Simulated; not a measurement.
# La2Cu2Si2, LDA: a self-consistent calculation at fixed positions

Program: an electronic-structure code (development build), plane waves with its own PAW datasets. The cell is strained, with displaced atoms. It was generated, and needn't be a real material.

## Input

Lengths are in Å, energies in eV and positions fractional. Keys for the starting density, mixing and convergence are left out.

```yaml
crystal:
  lattice:
    - [4.238597, 0.042489, -0.005166]
    - [-2.082502, 3.611477, 0.013433]
    - [-0.009876, 0.023952, 8.036284]
  atoms:
    - { symbol: La, position: [0.027887, 0.052721, 0.003813] }
    - { symbol: La, position: [0.954345, 0.035371, 0.519224] }
    - { symbol: Cu, position: [0.392786, 0.624604, 0.218322] }
    - { symbol: Cu, position: [0.644433, 0.30871, 0.775597] }
    - { symbol: Si, position: [0.379769, 0.653326, 0.765474] }
    - { symbol: Si, position: [0.754504, 0.43864, 0.225114] }
kpoints:
  mp_grid: { grid: [5, 5, 3], shift: [0.5, 0.0, 0.5] }
magnetization:
  spin_polarized: false
scf:
  occupations: { method: fermi_dirac }
  lower_state_search: "off"
hamiltonian:
  pseudopotentials: { kind: paw }
  xc: lda
basis:
  ecutwfc: 420
```

## Result

- Free energy: -26482.9984 eV per cell, -4413.8331 eV per atom (its zero depends on the PAW datasets)
- Energy extrapolated to zero smearing: -26482.9550 eV per cell
- Valence electrons: 68
- k-points at the start of the run: 38
- Spin: not polarised

Electrons near each atom are the smooth valence density's integral over a sphere (radii in Å: La 1.40, Cu 1.40, Si 1.40). The spheres may overlap, only waves up to 11 Å⁻¹ are summed, and the values aren't ionic charges.

| Atom | Electrons |
|---|---|
| La 1 | 8.39 |
| La 2 | 8.20 |
| Cu 3 | 18.92 |
| Cu 4 | 18.82 |
| Si 5 | 3.57 |
| Si 6 | 3.71 |

Long-wave Fourier components of the smooth valence density, as the integral over the cell of the density times exp(-iG·r), in electrons:

| h k l | d, Å | Re | Im |
|---|---|---|---|
| 0 0 1 | 8.036 | 7.51 | 1.05 |
| 0 0 2 | 4.018 | -22.5 | -3.17 |
| 1 0 0 | 3.693 | -12.8 | 3.78 |
| 0 1 0 | 3.632 | -9.24 | -5.72 |
| 1 -1 0 | 3.629 | 2.77 | 5.75 |
| 1 0 1 | 3.357 | -22.6 | -0.28 |
| 1 0 -1 | 3.355 | 15.1 | -3.69 |
| 0 1 1 | 3.317 | 19.5 | 5.45 |
| 1 -1 -1 | 3.314 | -25.0 | 7.96 |
| 0 1 -1 | 3.302 | -26.2 | -6.73 |
| 1 -1 1 | 3.301 | 24.2 | -9.39 |
| 1 0 2 | 2.720 | 18.8 | -1.82 |
| 1 0 -2 | 2.718 | 31.2 | -2.82 |
| 0 1 2 | 2.703 | 28.5 | 2.64 |

This state isn't known to be the ground state.
